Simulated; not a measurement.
# Sm2O3, PBE +U: a self-consistent calculation at fixed positions

Program: an electronic-structure code (development build), plane waves with its own PAW datasets. The cell is a known structure type with other elements put in, at an estimated volume. It was generated, and needn't be a real material.

## Input

Lengths are in Å, energies in eV and positions fractional. Keys for the starting density, mixing and convergence are left out.

```yaml
crystal:
  lattice:
    - [3.85779, 0.0, 0.0]
    - [-1.928895, 3.340946, 0.0]
    - [0.0, 0.0, 6.025312]
  atoms:
    - { symbol: Sm, position: [0.3333, 0.6667, 0.25], spin: 5.0 }
    - { symbol: Sm, position: [0.6667, 0.3333, 0.75], spin: 5.0 }
    - { symbol: O, position: [0.25, 0.25, 0.0] }
    - { symbol: O, position: [0.75, 0.0, 0.0] }
    - { symbol: O, position: [0.0, 0.75, 0.0] }
kpoints:
  mp_grid: { grid: [5, 5, 3], shift: [0.0, 0.0, 0.5] }
magnetization:
  spin_polarized: true
scf:
  occupations: { method: fermi_dirac, width: 0.0159 }
hamiltonian:
  pseudopotentials: { kind: paw }
  xc: pbe
  hubbard:
    sites: [{ species: Sm, l: f, u_eff: 2.23 }]
    projectors: all-electron-ortho-atomic
basis:
  ecutwfc: 420
```

## Result

- Free energy: -18184.0346 eV per cell, -3636.8069 eV per atom (its zero depends on the PAW datasets)
- Energy extrapolated to zero smearing: -18184.0330 eV per cell
- Valence electrons: 50
- k-points at the start of the run: 24
- Spin: collinear
- Total spin moment of the cell: about 11.7 μB

Electrons near each atom are the smooth valence density's integral over a sphere (radii in Å: Sm 1.40, O 0.95). The spheres may overlap, only waves up to 11 Å⁻¹ are summed, and the values aren't ionic charges. The spin moments are the program's own, from other spheres that don't overlap.

| Atom | Electrons | Spin moment, μB |
|---|---|---|
| Sm 1 | 14.23 | 5.22 |
| Sm 2 | 14.23 | 5.22 |
| O 3 | 5.76 | -0.12 |
| O 4 | 5.76 | -0.12 |
| O 5 | 5.76 | -0.12 |

Long-wave Fourier components of the smooth valence density, as the integral over the cell of the density times exp(-iG·r), in electrons:

| h k l | d, Å | Re | Im |
|---|---|---|---|
| 0 0 1 | 6.025 | 16.8 | 0.00 |
| 0 1 0 | 3.341 | -5.15 | 0.00 |
| 1 0 0 | 3.341 | -5.15 | 0.00 |
| 1 -1 0 | 3.341 | -5.16 | 0.00 |
| 0 0 2 | 3.013 | -4.26 | 0.00 |
| 0 1 1 | 2.922 | 19.1 | 0.00 |
| 0 1 -1 | 2.922 | -10.7 | 0.00 |
| 1 0 1 | 2.922 | -10.7 | 0.00 |
| 1 0 -1 | 2.922 | 19.1 | 0.00 |
| 1 -1 1 | 2.922 | 19.1 | 0.00 |
| 1 -1 -1 | 2.922 | -10.7 | 0.00 |
| 0 1 2 | 2.237 | 9.36 | 0.00 |
| 0 1 -2 | 2.237 | 9.65 | 0.00 |
| 1 0 2 | 2.237 | 9.65 | 0.00 |

This state isn't known to be the ground state. An open f shell has many self-consistent states, and a run often ends in a higher one.
